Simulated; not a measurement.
# Si3O6, r2SCAN: a self-consistent calculation at fixed positions

Program: an electronic-structure code (development build), plane waves with its own PAW datasets. The cell matches entry 9012600 of the Crystallography Open Database, at 0.967 times its volume per atom.

## Input

Lengths are in Å, energies in eV and positions fractional. Keys for the starting density, mixing and convergence are left out.

```yaml
crystal:
  lattice:
    - [4.85882291, 0.0, 0.0]
    - [-2.42941145, 4.20786522, 0.0]
    - [0.0, 0.0, 5.34529846]
  atoms:
    - { symbol: Si, position: [0.4699, 0.0, 0.33333] }
    - { symbol: Si, position: [0.0, 0.4699, 0.66666] }
    - { symbol: Si, position: [0.5301, 0.5301, 0.0] }
    - { symbol: O, position: [0.413, 0.2668, 0.214] }
    - { symbol: O, position: [0.7332, 0.1462, 0.54733] }
    - { symbol: O, position: [0.8538, 0.587, 0.88067] }
    - { symbol: O, position: [0.2668, 0.413, 0.786] }
    - { symbol: O, position: [0.1462, 0.7332, 0.45267] }
    - { symbol: O, position: [0.587, 0.8538, 0.11933] }
kpoints:
  mp_grid: { grid: [4, 4, 4], shift: [0.0, 0.0, 0.0] }
magnetization:
  spin_polarized: false
scf:
  occupations: { method: fermi_dirac, width: 0.0111 }
  lower_state_search: "off"
hamiltonian:
  pseudopotentials: { kind: paw }
  xc: r2scan
basis:
  ecutwfc: 500
```

## Result

- Free energy: -5340.1564 eV per cell, -593.3507 eV per atom (its zero depends on the PAW datasets)
- Energy extrapolated to zero smearing: -5340.1564 eV per cell
- Valence electrons: 48
- k-points at the start of the run: 13
- Spin: not polarised

Electrons near each atom are the smooth valence density's integral over a sphere (radii in Å: Si 1.40, O 0.95). The spheres may overlap, only waves up to 11 Å⁻¹ are summed, and the values aren't ionic charges.

| Atom | Electrons |
|---|---|
| Si 1 | 7.82 |
| Si 2 | 7.82 |
| Si 3 | 7.82 |
| O 4 | 6.06 |
| O 5 | 6.06 |
| O 6 | 6.06 |
| O 7 | 6.06 |
| O 8 | 6.06 |
| O 9 | 6.06 |

Long-wave Fourier components of the smooth valence density, as its integral over the cell times exp(-iG·r), in electrons:

| h k l | d, Å | Re | Im |
|---|---|---|---|
| 1 0 0 | 4.208 | -5.38 | 0.00 |
| 0 1 0 | 4.208 | -5.38 | 0.00 |
| 1 -1 0 | 4.208 | -5.38 | 0.00 |
| 1 0 1 | 3.306 | -6.71 | 11.6 |
| 1 0 -1 | 3.306 | -3.95 | -6.85 |
| 1 -1 1 | 3.306 | 7.91 | 0.00 |
| 1 -1 -1 | 3.306 | 13.4 | 0.00 |
| 0 1 1 | 3.306 | -3.95 | -6.85 |
| 0 1 -1 | 3.306 | -6.71 | 11.6 |
| 1 1 0 | 2.429 | -5.19 | 9.28 |
| 1 -2 0 | 2.429 | -5.19 | 9.28 |
| 2 -1 0 | 2.429 | -5.19 | -9.28 |
| 0 1 2 | 2.256 | 0.93 | -1.61 |
| 0 1 -2 | 2.256 | 7.74 | 13.4 |

This state isn't known to be the ground state.
